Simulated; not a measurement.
# Cu3NbS4, PBE: a self-consistent calculation at fixed positions

Program: an electronic-structure code (development build), plane waves with its own PAW datasets. The cell is strained, with displaced atoms. It was generated, and needn't be a real material.

## Input

Lengths are in Å, energies in eV and positions fractional. Keys for the starting density, mixing and convergence are left out.

```yaml
crystal:
  lattice:
    - [5.675901, 0.072557, 0.051113]
    - [0.072557, 5.443738, -0.174664]
    - [0.051113, -0.174664, 5.358208]
  atoms:
    - { symbol: Cu, position: [0.499244, 0.964675, 0.007944], spin: 1, spin_axis: [0.95782, 0.05757, -0.28156] }
    - { symbol: Cu, position: [0.98915, 0.517404, 0.990685], spin: 1, spin_axis: [-0.56299, 0.71058, -0.42204] }
    - { symbol: Cu, position: [0.021547, 0.980296, 0.52276], spin: 1, spin_axis: [-0.63774, -0.74587, -0.19227] }
    - { symbol: Nb, position: [0.982968, 0.022404, 0.013297], spin: 1, spin_axis: [0.24253, -0.86749, -0.43432] }
    - { symbol: S, position: [0.229971, 0.260647, 0.227604] }
    - { symbol: S, position: [0.254206, 0.748907, 0.754971] }
    - { symbol: S, position: [0.750574, 0.766136, 0.267005] }
    - { symbol: S, position: [0.750266, 0.250907, 0.745232] }
kpoints:
  mp_grid: { grid: [3, 4, 4], shift: [0.0, 0.0, 0.5] }
magnetization:
  noncollinear: true
  spin_orbit: false
scf:
  occupations: { method: fermi_dirac, width: 0.0538 }
hamiltonian:
  pseudopotentials: { kind: paw }
  xc: pbe
basis:
  ecutwfc: 420
```

## Result

- Free energy: -28040.4394 eV per cell, -3505.0549 eV per atom (its zero depends on the PAW datasets)
- Energy extrapolated to zero smearing: -28040.4394 eV per cell
- Valence electrons: 94
- k-points at the start of the run: 48
- Spin: spinor wavefunctions, with every site's spin moment under 0.01 μB

Electrons near each atom are the smooth valence density's integral over a sphere (radii in Å: Cu 1.40, Nb 1.40, S 1.32). The spheres may overlap, only waves up to 11 Å⁻¹ are summed, and the values aren't ionic charges.

| Atom | Electrons |
|---|---|
| Cu 1 | 18.65 |
| Cu 2 | 18.76 |
| Cu 3 | 18.77 |
| Nb 4 | 11.71 |
| S 5 | 5.49 |
| S 6 | 5.43 |
| S 7 | 5.42 |
| S 8 | 5.37 |

Long-wave Fourier components of the smooth valence density, as the integral over the cell of the density times exp(-iG·r), in electrons:

| h k l | d, Å | Re | Im |
|---|---|---|---|
| 1 0 0 | 5.674 | 28.2 | -0.08 |
| 0 1 0 | 5.434 | 27.2 | 6.37 |
| 0 0 1 | 5.349 | 27.7 | 1.85 |
| 1 1 0 | 3.978 | -6.99 | -3.38 |
| 0 1 -1 | 3.942 | -7.34 | 1.74 |
| 1 0 1 | 3.931 | -6.83 | 5.68 |
| 1 -1 0 | 3.872 | -7.70 | -0.21 |
| 1 0 -1 | 3.854 | -7.57 | 0.20 |
| 0 1 1 | 3.694 | -8.00 | 1.18 |
| 1 1 -1 | 3.245 | -37.3 | -16.1 |
| 1 -1 1 | 3.230 | -34.8 | -4.05 |
| 1 1 1 | 3.142 | -36.9 | 9.69 |
| 1 -1 -1 | 3.051 | -37.6 | 15.3 |
| 2 0 0 | 2.837 | 38.8 | -0.84 |

This state isn't known to be the ground state.
